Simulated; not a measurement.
# P4Fe4C2Rh6Nd2B2, PBE: a self-consistent calculation at fixed positions

Program: an electronic-structure code (development build), plane waves with its own PAW datasets. The cell is a stack of two films. It was generated, and needn't be a real material.

## Input

Lengths are in Å, energies in eV and positions fractional. Keys for the starting density, mixing and convergence are left out.

```yaml
crystal:
  lattice:
    - [3.867489, -0.003385, 0.003554]
    - [-0.003385, 3.848799, 0.000184]
    - [0.016247, 0.000842, 17.726075]
  atoms:
    - { symbol: P, position: [0.352055, 0.335939, 0.026356] }
    - { symbol: P, position: [0.839759, 0.829936, 0.24659] }
    - { symbol: P, position: [0.853239, 0.836217, 0.127843] }
    - { symbol: P, position: [0.362328, 0.323457, 0.341862] }
    - { symbol: Fe, position: [0.848577, 0.322899, 0.080069] }
    - { symbol: Fe, position: [0.339983, 0.84258, 0.29371] }
    - { symbol: Fe, position: [0.336216, 0.825641, 0.076461] }
    - { symbol: Fe, position: [0.848473, 0.345584, 0.294101] }
    - { symbol: C, position: [0.350905, 0.329826, 0.18664] }
    - { symbol: C, position: [0.845685, 0.823941, 0.403589] }
    - { symbol: Rh, position: [0.924944, 0.335707, 0.646534] }
    - { symbol: Rh, position: [0.938971, 0.328851, 0.930624] }
    - { symbol: Rh, position: [0.929262, 0.828233, 0.508019] }
    - { symbol: Rh, position: [0.932444, 0.841218, 0.78695] }
    - { symbol: Rh, position: [0.432734, 0.83163, 0.647076] }
    - { symbol: Rh, position: [0.432674, 0.836961, 0.928771] }
    - { symbol: Nd, position: [0.419861, 0.338551, 0.509197] }
    - { symbol: Nd, position: [0.438339, 0.330465, 0.788705] }
    - { symbol: B, position: [0.934797, 0.825238, 0.650907] }
    - { symbol: B, position: [0.942186, 0.829247, 0.93081] }
kpoints:
  mp_grid: { grid: [5, 5, 1], shift: [0.5, 0.0, 0.5] }
magnetization:
  spin_polarized: false
scf:
  occupations: { method: fermi_dirac }
  lower_state_search: "off"
hamiltonian:
  pseudopotentials: { kind: paw }
  xc: pbe
basis:
  ecutwfc: 420
```

## Result

- Free energy: -74830.3031 eV per cell, -3741.5152 eV per atom (its zero depends on the PAW datasets)
- Energy extrapolated to zero smearing: -74829.5938 eV per cell
- Valence electrons: 228
- k-points at the start of the run: 13
- Spin: not polarised

Electrons near each atom are the smooth valence density's integral over a sphere (radii in Å: P 1.39, Fe 1.40, C 1.06, Rh 1.40, Nd 1.40, B 1.15). The spheres may overlap, only waves up to 11 Å⁻¹ are summed, and the values aren't ionic charges.

| Atom | Electrons |
|---|---|
| P 1 | 5.68 |
| P 2 | 5.81 |
| P 3 | 5.75 |
| P 4 | 5.51 |
| Fe 5 | 16.75 |
| Fe 6 | 16.77 |
| Fe 7 | 16.77 |
| Fe 8 | 16.77 |
| C 9 | 3.11 |
| C 10 | 3.44 |
| Rh 11 | 16.78 |
| Rh 12 | 16.94 |
| Rh 13 | 16.69 |
| Rh 14 | 16.35 |
| Rh 15 | 16.76 |
| Rh 16 | 16.86 |
| Nd 17 | 11.75 |
| Nd 18 | 11.75 |
| B 19 | 3.85 |
| B 20 | 3.77 |

Long-wave Fourier components of the smooth valence density, as its integral over the cell times exp(-iG·r), in electrons:

| h k l | d, Å | Re | Im |
|---|---|---|---|
| 0 0 1 | 17.726 | 11.0 | 11.3 |
| 0 0 2 | 8.863 | 2.92 | -7.22 |
| 0 0 3 | 5.909 | 21.2 | 14.9 |
| 0 0 4 | 4.431 | 5.22 | -27.4 |
| 1 0 0 | 3.868 | 12.1 | 4.16 |
| 0 1 0 | 3.849 | 6.26 | 10.3 |
| 1 0 1 | 3.780 | -5.67 | -0.03 |
| 1 0 -1 | 3.777 | -0.68 | -8.43 |
| 0 1 1 | 3.761 | -5.65 | -1.89 |
| 0 1 -1 | 3.761 | 3.92 | -8.98 |
| 1 0 2 | 3.547 | 0.71 | -1.09 |
| 0 0 5 | 3.545 | -52.9 | -11.9 |
| 1 0 -2 | 3.542 | 1.10 | -2.55 |
| 0 1 2 | 3.530 | -1.94 | 2.18 |

This state isn't known to be the ground state.
